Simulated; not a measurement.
# Zn12C4, a composed functional: a self-consistent calculation at fixed positions

Program: an electronic-structure code (development build), plane waves with its own PAW datasets. The cell is a known structure type with other elements put in, at an estimated volume. It was generated, and needn't be a real material.

## Input

Lengths are in Å, energies in eV and positions fractional. Keys for the starting density, mixing and convergence are left out.

```yaml
crystal:
  lattice:
    - [5.378862, 0.0, 0.0]
    - [0.0, 7.165655, 0.0]
    - [0.0, 0.0, 4.786408]
  atoms:
    - { symbol: Zn, position: [0.18741, 0.059, 0.33234] }
    - { symbol: Zn, position: [0.31259, 0.941, 0.83234] }
    - { symbol: Zn, position: [0.68741, 0.441, 0.16766] }
    - { symbol: Zn, position: [0.81259, 0.559, 0.66766] }
    - { symbol: Zn, position: [0.81259, 0.941, 0.66766] }
    - { symbol: Zn, position: [0.68741, 0.059, 0.16766] }
    - { symbol: Zn, position: [0.31259, 0.559, 0.83234] }
    - { symbol: Zn, position: [0.18741, 0.441, 0.33234] }
    - { symbol: Zn, position: [0.03479, 0.25, 0.83607] }
    - { symbol: Zn, position: [0.46521, 0.75, 0.33607] }
    - { symbol: Zn, position: [0.53479, 0.25, 0.66393] }
    - { symbol: Zn, position: [0.96521, 0.75, 0.16393] }
    - { symbol: C, position: [0.9024, 0.25, 0.44897] }
    - { symbol: C, position: [0.5976, 0.75, 0.94897] }
    - { symbol: C, position: [0.4024, 0.25, 0.05103] }
    - { symbol: C, position: [0.0976, 0.75, 0.55103] }
kpoints:
  mp_grid: { grid: [4, 3, 4], shift: [0.5, 0.5, 0.0] }
magnetization:
  spin_polarized: false
scf:
  occupations: { method: fermi_dirac }
  lower_state_search: "off"
hamiltonian:
  pseudopotentials: { kind: paw }
  xc: { exchange: r2scan, correlation: pbesol }
basis:
  ecutwfc: 500
```

## Result

- Free energy: -40965.1017 eV per cell, -2560.3189 eV per atom (its zero depends on the PAW datasets)
- Energy extrapolated to zero smearing: -40965.0415 eV per cell
- Valence electrons: 160
- k-points at the start of the run: 12
- Spin: not polarised

Electrons near each atom are the smooth valence density's integral over a sphere (radii in Å: Zn 1.40, C 1.06). The spheres may overlap, only waves up to 11 Å⁻¹ are summed, and the values aren't ionic charges.

| Atom | Electrons |
|---|---|
| Zn 1 | 11.58 |
| Zn 2 | 11.58 |
| Zn 3 | 11.58 |
| Zn 4 | 11.58 |
| Zn 5 | 11.58 |
| Zn 6 | 11.58 |
| Zn 7 | 11.58 |
| Zn 8 | 11.58 |
| Zn 9 | 11.67 |
| Zn 10 | 11.67 |
| Zn 11 | 11.67 |
| Zn 12 | 11.67 |
| C 13 | 3.77 |
| C 14 | 3.77 |
| C 15 | 3.77 |
| C 16 | 3.77 |

Long-wave Fourier components of the smooth valence density, as its integral over the cell times exp(-iG·r), in electrons:

| h k l | d, Å | Re | Im |
|---|---|---|---|
| 0 1 1 | 3.980 | 4.95 | 0.00 |
| 0 1 -1 | 3.980 | -4.95 | 0.00 |
| 0 2 0 | 3.583 | 6.34 | 0.00 |
| 1 0 1 | 3.576 | -4.07 | 0.00 |
| 1 0 -1 | 3.576 | -4.07 | 0.00 |
| 1 1 1 | 3.200 | 2.06 | 0.00 |
| 1 1 -1 | 3.200 | 2.06 | 0.00 |
| 1 -1 1 | 3.200 | -2.06 | 0.00 |
| 1 -1 -1 | 3.200 | -2.06 | 0.00 |
| 2 0 0 | 2.689 | -13.1 | 0.00 |
| 1 2 1 | 2.531 | -17.7 | 0.00 |
| 1 2 -1 | 2.531 | -17.7 | 0.00 |
| 1 -2 1 | 2.531 | -17.7 | 0.00 |
| 1 -2 -1 | 2.531 | -17.7 | 0.00 |

This state isn't known to be the ground state.
